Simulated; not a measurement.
# NiRh2Se4, PBE: a self-consistent calculation at fixed positions

Program: an electronic-structure code (development build), plane waves with its own PAW datasets. The cell is a slab in vacuum. It was generated, and needn't be a real material.

## Input

Lengths are in Å, energies in eV and positions fractional. Keys for the starting density, mixing and convergence are left out.

```yaml
crystal:
  lattice:
    - [6.791558, 0.0, 0.0]
    - [-2.118853, 6.389866, 0.0]
    - [0.0, 0.0, 15.426802]
  atoms:
    - { symbol: Ni, position: [0.184797, 0.243841, 0.115919] }
    - { symbol: Rh, position: [0.526044, 0.819079, 0.03165] }
    - { symbol: Rh, position: [0.578117, 0.305522, 0.03284] }
    - { symbol: Se, position: [0.465927, 0.56707, 0.134989] }
    - { symbol: Se, position: [0.922174, 0.925398, 0.098754] }
    - { symbol: Se, position: [0.443844, 0.058965, 0.139609] }
    - { symbol: Se, position: [0.922648, 0.433704, 0.108302] }
kpoints:
  mp_grid: { grid: [3, 3, 1], shift: [0.5, 0.5, 0.0] }
magnetization:
  spin_polarized: false
scf:
  occupations: { method: fermi_dirac }
  lower_state_search: "off"
hamiltonian:
  pseudopotentials: { kind: paw }
  xc: pbe
basis:
  ecutwfc: 420
```

## Result

- Free energy: -40518.5476 eV per cell, -5788.3639 eV per atom (its zero depends on the PAW datasets)
- Energy extrapolated to zero smearing: -40518.4294 eV per cell
- Valence electrons: 116
- k-points at the start of the run: 5
- Spin: not polarised

Electrons near each atom are the smooth valence density's integral over a sphere (radii in Å: Ni 1.38, Rh 1.40, Se 1.40). The spheres may overlap, only waves up to 11 Å⁻¹ are summed, and the values aren't ionic charges.

| Atom | Electrons |
|---|---|
| Ni 1 | 17.53 |
| Rh 2 | 16.09 |
| Rh 3 | 16.09 |
| Se 4 | 15.03 |
| Se 5 | 14.75 |
| Se 6 | 15.01 |
| Se 7 | 14.75 |

Long-wave Fourier components of the smooth valence density, as the integral over the cell of the density times exp(-iG·r), in electrons:

| h k l | d, Å | Re | Im |
|---|---|---|---|
| 0 0 1 | 15.427 | 91.3 | -61.5 |
| 0 0 2 | 7.713 | 34.2 | -87.7 |
| 1 0 0 | 6.446 | -23.5 | -0.19 |
| 0 1 0 | 6.390 | 1.81 | -15.9 |
| 1 0 1 | 5.948 | -25.9 | 10.0 |
| 1 0 -1 | 5.948 | -13.8 | -3.31 |
| 0 1 1 | 5.904 | -8.92 | -11.8 |
| 0 1 -1 | 5.904 | 12.4 | -11.2 |
| 1 -1 0 | 5.482 | 10.1 | 3.90 |
| 1 -1 1 | 5.166 | 9.19 | -5.50 |
| 1 -1 -1 | 5.166 | 4.40 | 11.7 |
| 0 0 3 | 5.142 | -19.3 | -69.6 |
| 1 0 2 | 4.946 | -19.2 | 17.8 |
| 1 0 -2 | 4.946 | -6.86 | 4.25 |

This state isn't known to be the ground state. Spin polarisation was switched off, and a magnetic state may lie much lower.
